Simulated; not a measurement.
# N8, PBE: a self-consistent calculation at fixed positions

Program: an electronic-structure code (development build), plane waves with its own PAW datasets. The cell is strained, with displaced atoms. It was generated, and needn't be a real material.

## Input

Lengths are in Å, energies in eV and positions fractional. Keys for the starting density, mixing and convergence are left out.

```yaml
crystal:
  lattice:
    - [5.61259453, 0.0015012, -0.01994]
    - [0.0015012, 5.541761, 0.01059864]
    - [-0.01994, 0.01059864, 5.58226744]
  atoms:
    - { symbol: "N", position: [0.06239023, 0.06216029, 0.06778996] }
    - { symbol: "N", position: [0.43281868, 0.96098294, 0.55441727] }
    - { symbol: "N", position: [0.55165214, 0.45346228, 0.94019061] }
    - { symbol: "N", position: [0.94318366, 0.5763603, 0.4319829] }
    - { symbol: "N", position: [0.96648043, 0.94250733, 0.9561438] }
    - { symbol: "N", position: [0.55195426, 0.06440618, 0.4579722] }
    - { symbol: "N", position: [0.43887364, 0.54573782, 0.04833764] }
    - { symbol: "N", position: [0.05447163, 0.44479912, 0.54502425] }
kpoints:
  mp_grid: { grid: [3, 3, 3], shift: [0.5, 0.0, 0.0] }
magnetization:
  spin_polarized: false
scf:
  occupations: { method: fermi_dirac }
  lower_state_search: "off"
hamiltonian:
  pseudopotentials: { kind: paw }
  xc: pbe
basis:
  ecutwfc: 420
```

## Result

- Free energy: -3070.8280 eV per cell, -383.8535 eV per atom (its zero depends on the PAW datasets)
- Energy extrapolated to zero smearing: -3070.8280 eV per cell
- Valence electrons: 40
- k-points at the start of the run: 14
- Spin: not polarised

Electrons near each atom are the smooth valence density's integral over a sphere (radii in Å: N 1.02). The spheres may overlap, only waves up to 11 Å⁻¹ are summed, and the values aren't ionic charges.

| Atom | Electrons |
|---|---|
| N 1 | 5.70 |
| N 2 | 5.79 |
| N 3 | 5.86 |
| N 4 | 5.36 |
| N 5 | 5.70 |
| N 6 | 5.79 |
| N 7 | 5.86 |
| N 8 | 5.36 |

Long-wave Fourier components of the smooth valence density, as its integral over the cell times exp(-iG·r), in electrons:

| h k l | d, Å | Re | Im |
|---|---|---|---|
| 1 0 0 | 5.612 | 0.21 | -1.33 |
| 0 0 1 | 5.582 | -0.09 | -0.58 |
| 0 1 0 | 5.542 | 0.03 | -0.27 |
| 1 0 -1 | 3.972 | 0.12 | 0.93 |
| 1 1 0 | 3.945 | 0.16 | 0.27 |
| 1 0 1 | 3.944 | 0.20 | -1.90 |
| 1 -1 0 | 3.942 | 0.66 | -1.81 |
| 0 1 1 | 3.940 | -0.54 | 0.22 |
| 0 1 -1 | 3.925 | -0.81 | 0.23 |
| 1 -1 -1 | 3.232 | 22.5 | 1.05 |
| 1 1 -1 | 3.225 | 22.5 | -1.01 |
| 1 1 1 | 3.218 | 22.8 | -0.51 |
| 1 -1 1 | 3.208 | 22.5 | 0.42 |
| 2 0 0 | 2.806 | 18.5 | -0.14 |

This state isn't known to be the ground state.
